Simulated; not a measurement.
# Ag4Eu2, PBE: a self-consistent calculation at fixed positions

Program: an electronic-structure code (development build), plane waves with its own PAW datasets. The cell matches entry 1509793 of the Crystallography Open Database, at 1.028 times its volume per atom.

## Input

Lengths are in Å, energies in eV and positions fractional. Keys for the starting density, mixing and convergence are left out.

```yaml
crystal:
  lattice:
    - [-2.39835435, 3.77842991, 4.11953817]
    - [2.39835435, -3.77842991, 4.11953817]
    - [2.39835435, 3.77842991, -4.11953817]
  atoms:
    - { symbol: Ag, position: [0.89, 0.33, 0.56] }
    - { symbol: Ag, position: [0.27, 0.33, 0.94] }
    - { symbol: Ag, position: [0.11, 0.67, 0.44] }
    - { symbol: Ag, position: [0.73, 0.67, 0.06] }
    - { symbol: Eu, position: [0.29, 0.04, 0.25] }
    - { symbol: Eu, position: [0.71, 0.96, 0.75] }
kpoints:
  mp_grid: { grid: [3, 4, 5], shift: [0.5, 0.5, 0.0] }
magnetization:
  spin_polarized: true
scf:
  occupations: { method: fermi_dirac }
hamiltonian:
  pseudopotentials: { kind: paw }
  xc: pbe
basis:
  ecutwfc: 420
```

## Result

- Free energy: -47897.1495 eV per cell, -7982.8582 eV per atom (its zero depends on the PAW datasets)
- Energy extrapolated to zero smearing: -47897.0641 eV per cell
- Valence electrons: 110
- k-points at the start of the run: 30
- Spin: collinear
- Total spin moment of the cell: about 14.1 μB

Electrons near each atom are the smooth valence density's integral over a sphere (radii in Å: Ag 1.40, Eu 1.40). The spheres may overlap, only waves up to 11 Å⁻¹ are summed, and the values aren't ionic charges. The spin moments are the program's own, from other spheres that don't overlap.

| Atom | Electrons | Spin moment, μB |
|---|---|---|
| Ag 1 | 18.09 | 0.00 |
| Ag 2 | 18.09 | 0.00 |
| Ag 3 | 18.09 | 0.00 |
| Ag 4 | 18.09 | 0.00 |
| Eu 5 | 14.74 | 6.79 |
| Eu 6 | 14.74 | 6.79 |

Long-wave Fourier components of the smooth valence density, as its integral over the cell times exp(-iG·r), in electrons:

| h k l | d, Å | Re | Im |
|---|---|---|---|
| 0 1 -1 | 5.569 | -14.7 | 0.00 |
| 1 0 0 | 5.569 | 14.7 | 0.00 |
| 0 1 0 | 4.145 | -5.70 | 0.00 |
| 1 0 -1 | 4.145 | -5.70 | 0.00 |
| 1 1 -1 | 4.120 | -11.2 | 0.00 |
| 1 -1 1 | 3.778 | 19.4 | 0.00 |
| 0 2 -1 | 2.888 | 24.2 | 0.00 |
| 1 1 0 | 2.888 | -24.2 | 0.00 |
| 1 1 -2 | 2.888 | 24.2 | 0.00 |
| 2 0 -1 | 2.888 | -24.2 | 0.00 |
| 0 1 -2 | 2.792 | -34.4 | 0.00 |
| 1 0 1 | 2.792 | -34.4 | 0.00 |
| 1 -2 1 | 2.792 | -34.4 | 0.00 |
| 2 -1 0 | 2.792 | -34.4 | 0.00 |

This state isn't known to be the ground state.
